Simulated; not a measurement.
# Na2Pt2H8, a composed functional: a self-consistent calculation at fixed positions

Program: an electronic-structure code (development build), plane waves with its own PAW datasets. The cell is a known structure type with other elements put in, at an estimated volume. It was generated, and needn't be a real material.

## Input

Lengths are in Å, energies in eV and positions fractional. Keys for the starting density, mixing and convergence are left out.

```yaml
crystal:
  lattice:
    - [0.0, 4.87801, 0.0]
    - [4.87801, 0.0, 0.0]
    - [2.439005, 2.439005, -5.332483]
  atoms:
    - { symbol: Na, position: [0.375, 0.125, 0.75] }
    - { symbol: Na, position: [0.625, 0.875, 0.25] }
    - { symbol: Pt, position: [0.875, 0.625, 0.75] }
    - { symbol: Pt, position: [0.125, 0.375, 0.25] }
    - { symbol: H, position: [0.6367, 0.3026, 0.92] }
    - { symbol: H, position: [0.8026, 0.4433, 0.42] }
    - { symbol: H, position: [0.9433, 0.7774, 0.92] }
    - { symbol: H, position: [0.2774, 0.1367, 0.42] }
    - { symbol: H, position: [0.3633, 0.6974, 0.08] }
    - { symbol: H, position: [0.1974, 0.5567, 0.58] }
    - { symbol: H, position: [0.0567, 0.2226, 0.08] }
    - { symbol: H, position: [0.7226, 0.8633, 0.58] }
kpoints:
  mp_grid: { grid: [4, 4, 4], shift: [0.0, 0.0, 0.5] }
magnetization:
  spin_polarized: false
scf:
  occupations: { method: cold, width: 0.0192 }
  lower_state_search: "off"
hamiltonian:
  pseudopotentials: { kind: paw }
  xc: { exchange: r2scan, correlation: pbe }
basis:
  ecutwfc: 500
```

## Result

- Free energy: -28173.6821 eV per cell, -2347.8068 eV per atom (its zero depends on the PAW datasets)
- Energy extrapolated to zero smearing: -28173.6820 eV per cell
- Valence electrons: 62
- k-points at the start of the run: 12
- Spin: not polarised

Electrons near each atom are the smooth valence density's integral over a sphere (radii in Å: Na 1.40, Pt 1.40, H 0.66). The spheres may overlap, only waves up to 11 Å⁻¹ are summed, and the values aren't ionic charges.

| Atom | Electrons |
|---|---|
| Na 1 | 8.29 |
| Na 2 | 8.29 |
| Pt 3 | 17.15 |
| Pt 4 | 17.15 |
| H 5 | 0.68 |
| H 6 | 0.68 |
| H 7 | 0.68 |
| H 8 | 0.68 |
| H 9 | 0.68 |
| H 10 | 0.68 |
| H 11 | 0.68 |
| H 12 | 0.68 |

Long-wave Fourier components of the smooth valence density, as its integral over the cell times exp(-iG·r), in electrons:

| h k l | d, Å | Re | Im |
|---|---|---|---|
| 0 1 0 | 4.436 | -9.97 | 0.00 |
| 0 1 1 | 4.436 | -9.97 | 0.00 |
| 1 0 0 | 4.436 | 9.97 | 0.00 |
| 1 0 1 | 4.436 | -9.97 | 0.00 |
| 1 1 0 | 2.896 | -34.0 | 0.00 |
| 1 1 2 | 2.896 | 34.0 | 0.00 |
| 1 -1 1 | 2.896 | 34.0 | 0.00 |
| 1 -1 -1 | 2.896 | -34.0 | 0.00 |
| 0 1 2 | 2.873 | 6.19 | 0.00 |
| 0 1 -1 | 2.873 | 6.19 | 0.00 |
| 1 0 2 | 2.873 | -6.19 | 0.00 |
| 1 0 -1 | 2.873 | 6.19 | 0.00 |
| 0 0 2 | 2.666 | -29.3 | 0.00 |
| 0 2 1 | 2.439 | 26.3 | 0.00 |

This state isn't known to be the ground state.
